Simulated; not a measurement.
# MgI2, r2SCAN with spin-orbit coupling: a self-consistent calculation at fixed positions

Program: an electronic-structure code (development build), plane waves with its own PAW datasets. The cell matches entry 2013551 of the Crystallography Open Database, at 1.043 times its volume per atom.

## Input

Lengths are in Å, energies in eV and positions fractional. Keys for the starting density, mixing and convergence are left out.

```yaml
crystal:
  lattice:
    - [4.212371, 0.0, 0.0]
    - [-2.106186, 3.648021, 0.0]
    - [0.0, 0.0, 6.958926]
  atoms:
    - { symbol: Mg, position: [0.0, 0.0, 0.0] }
    - { symbol: I, position: [0.3333, 0.6667, 0.75763] }
    - { symbol: I, position: [0.6667, 0.3333, 0.24237] }
kpoints:
  mp_grid: { grid: [5, 5, 3], shift: [0.0, 0.0, 0.0] }
magnetization:
  noncollinear: true
  spin_orbit: true
scf:
  occupations: { method: fermi_dirac }
hamiltonian:
  pseudopotentials: { kind: paw_fr }
  xc: r2scan
basis:
  ecutwfc: 500
```

## Result

- Free energy: -16962.0109 eV per cell, -5654.0036 eV per atom (its zero depends on the PAW datasets)
- Energy extrapolated to zero smearing: -16962.0109 eV per cell
- Valence electrons: 44
- k-points at the start of the run: 24
- Spin: spinor wavefunctions, with every site's spin moment under 0.01 μB

Electrons near each atom are the smooth valence density's integral over a sphere (radii in Å: Mg 1.40, I 1.40). The spheres may overlap, only waves up to 11 Å⁻¹ are summed, and the values aren't ionic charges.

| Atom | Electrons |
|---|---|
| Mg 1 | 8.72 |
| I 2 | 15.14 |
| I 3 | 15.14 |

Long-wave Fourier components of the smooth valence density, as its integral over the cell times exp(-iG·r), in electrons:

| h k l | d, Å | Re | Im |
|---|---|---|---|
| 0 0 1 | 6.959 | 10.5 | 0.00 |
| 1 -1 0 | 3.648 | -4.21 | 0.00 |
| 0 1 0 | 3.648 | -4.20 | 0.00 |
| 1 0 0 | 3.648 | -4.20 | 0.00 |
| 0 0 2 | 3.479 | -15.2 | 0.00 |
| 1 -1 1 | 3.231 | -12.0 | 0.00 |
| 1 -1 -1 | 3.231 | 25.3 | 0.00 |
| 0 1 1 | 3.231 | -12.0 | 0.00 |
| 0 1 -1 | 3.231 | 25.3 | 0.00 |
| 1 0 1 | 3.231 | 25.3 | 0.00 |
| 1 0 -1 | 3.231 | -12.0 | 0.00 |
| 1 -1 2 | 2.518 | 13.5 | 0.00 |
| 1 -1 -2 | 2.518 | 16.5 | 0.00 |
| 0 1 2 | 2.518 | 13.5 | 0.00 |

This state isn't known to be the ground state.
